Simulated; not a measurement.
# InTl6Zn, a composed functional: a self-consistent calculation at fixed positions

Program: an electronic-structure code (development build), plane waves with its own PAW datasets. The cell is a known structure type with other elements put in, at an estimated volume, with no exact symmetry. It was generated, and needn't be a real material.

## Input

Lengths are in Å, energies in eV and positions fractional. Keys for the starting density, mixing and convergence are left out.

```yaml
crystal:
  lattice:
    - [3.27637331, 5.62835187, 0.02113153]
    - [-3.3182868, 5.65255043, 0.00967113]
    - [0.02434569, -3.7441967, 5.89848784]
  atoms:
    - { symbol: In, position: [0.500959, 0.504816, 0.499177] }
    - { symbol: Tl, position: [0.229214, 0.633709, 0.766363] }
    - { symbol: Tl, position: [0.909615, 0.223551, 0.75236] }
    - { symbol: Tl, position: [0.606496, 0.906499, 0.752601] }
    - { symbol: Tl, position: [0.760279, 0.375292, 0.235505] }
    - { symbol: Tl, position: [0.094578, 0.774105, 0.234627] }
    - { symbol: Tl, position: [0.373738, 0.106214, 0.236498] }
    - { symbol: Zn, position: [0.001889, 0.019781, 0.010255] }
kpoints:
  mp_grid: { grid: [4, 4, 3], shift: [0.0, 0.5, 0.0] }
magnetization:
  spin_polarized: false
scf:
  occupations: { method: fermi_dirac, width: 0.0792 }
  lower_state_search: "off"
hamiltonian:
  pseudopotentials: { kind: paw }
  xc: { exchange: b88, correlation: lyp }
basis:
  ecutwfc: 420
```

## Result

- Free energy: -77768.6509 eV per cell, -9721.0814 eV per atom (its zero depends on the PAW datasets)
- Energy extrapolated to zero smearing: -77768.6156 eV per cell
- Valence electrons: 103
- k-points at the start of the run: 24
- Spin: not polarised

Electrons near each atom are the smooth valence density's integral over a sphere (radii in Å: In 1.40, Tl 1.40, Zn 1.40). The spheres may overlap, only waves up to 11 Å⁻¹ are summed, and the values aren't ionic charges.

| Atom | Electrons |
|---|---|
| In 1 | 11.88 |
| Tl 2 | 11.40 |
| Tl 3 | 11.41 |
| Tl 4 | 11.40 |
| Tl 5 | 11.44 |
| Tl 6 | 11.40 |
| Tl 7 | 11.44 |
| Zn 8 | 12.14 |

Long-wave Fourier components of the smooth valence density, as its integral over the cell times exp(-iG·r), in electrons:

| h k l | d, Å | Re | Im |
|---|---|---|---|
| 0 0 1 | 5.909 | 4.09 | -0.67 |
| 0 1 0 | 5.436 | 5.61 | -1.24 |
| 1 0 0 | 5.414 | 3.81 | -1.19 |
| 1 1 -1 | 5.366 | 3.37 | 0.53 |
| 0 1 -1 | 4.802 | 26.4 | -1.53 |
| 1 1 0 | 4.770 | 26.9 | -2.20 |
| 1 0 -1 | 4.767 | 25.2 | -0.61 |
| 1 0 1 | 3.503 | 14.5 | -1.58 |
| 0 1 1 | 3.501 | 12.1 | -0.69 |
| 1 1 -2 | 3.475 | 13.7 | -0.29 |
| 1 -1 0 | 3.297 | -4.32 | 0.27 |
| 1 2 -1 | 3.277 | -5.78 | -1.37 |
| 2 1 -1 | 3.256 | -4.00 | -1.81 |
| 0 1 -2 | 3.013 | -1.76 | 1.55 |

This state isn't known to be the ground state.
